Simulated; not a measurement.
# InSe, HSE06: a self-consistent calculation at fixed positions

Program: an electronic-structure code (development build), plane waves with its own PAW datasets. The cell is a known structure type with other elements put in, then strained and with its atoms displaced. It was generated, and needn't be a real material.

## Input

Lengths are in Å, energies in eV and positions fractional. Keys for the starting density, mixing and convergence are left out.

```yaml
crystal:
  lattice:
    - [0.01326, 2.866516, 2.882786]
    - [2.934262, -0.040936, 2.936982]
    - [2.901545, 2.887995, -0.008219]
  atoms:
    - { symbol: In, position: [0.989127, 0.018196, 0.969852] }
    - { symbol: Se, position: [0.25203, 0.237571, 0.293879] }
kpoints:
  mp_grid: { grid: [3, 3, 3], shift: [0, 0, 0] }
magnetization:
  spin_polarized: false
scf:
  occupations: { method: fermi_dirac }
hamiltonian:
  pseudopotentials: { kind: paw }
  xc: hse06
basis:
  ecutwfc: 420
```

## Result

The hybrid ran on the mesh above. Its free energy and density were then corrected to a 5×5×5 mesh, by adding the change that a PBE run showed between the two meshes.

- Free energy: -11071.2786 eV per cell, -5535.6393 eV per atom (its zero depends on the PAW datasets)
- Valence electrons: 29
- k-points at the start of the run: 14
- Spin: not polarised

Electrons near each atom are the smooth valence density's integral over a sphere (radii in Å: In 1.40, Se 1.40). The spheres may overlap, only waves up to 11 Å⁻¹ are summed, and the values aren't ionic charges.

| Atom | Electrons |
|---|---|
| In 1 | 11.76 |
| Se 2 | 15.36 |

Long-wave Fourier components of the smooth valence density, as its integral over the cell times exp(-iG·r), in electrons:

| h k l | d, Å | Re | Im |
|---|---|---|---|
| 0 1 0 | 3.407 | 9.19 | -12.6 |
| 0 0 1 | 3.356 | 4.90 | -9.66 |
| 1 1 1 | 3.343 | 10.6 | 12.6 |
| 1 0 0 | 3.323 | 8.02 | -11.0 |
| 1 1 0 | 2.913 | -3.32 | -1.04 |
| 0 1 1 | 2.911 | -3.16 | 2.67 |
| 1 0 1 | 2.897 | -3.14 | 4.91 |
| 0 1 -1 | 2.077 | 12.4 | 1.30 |
| 1 2 1 | 2.075 | 13.0 | -0.92 |
| 1 -1 0 | 2.060 | 12.9 | 0.19 |
| 1 1 2 | 2.047 | 11.7 | -2.09 |
| 1 0 -1 | 2.043 | 12.6 | 1.48 |
| 2 1 1 | 2.033 | 12.5 | -0.71 |
| 1 2 0 | 1.775 | 2.90 | 6.12 |

This state isn't known to be the ground state.
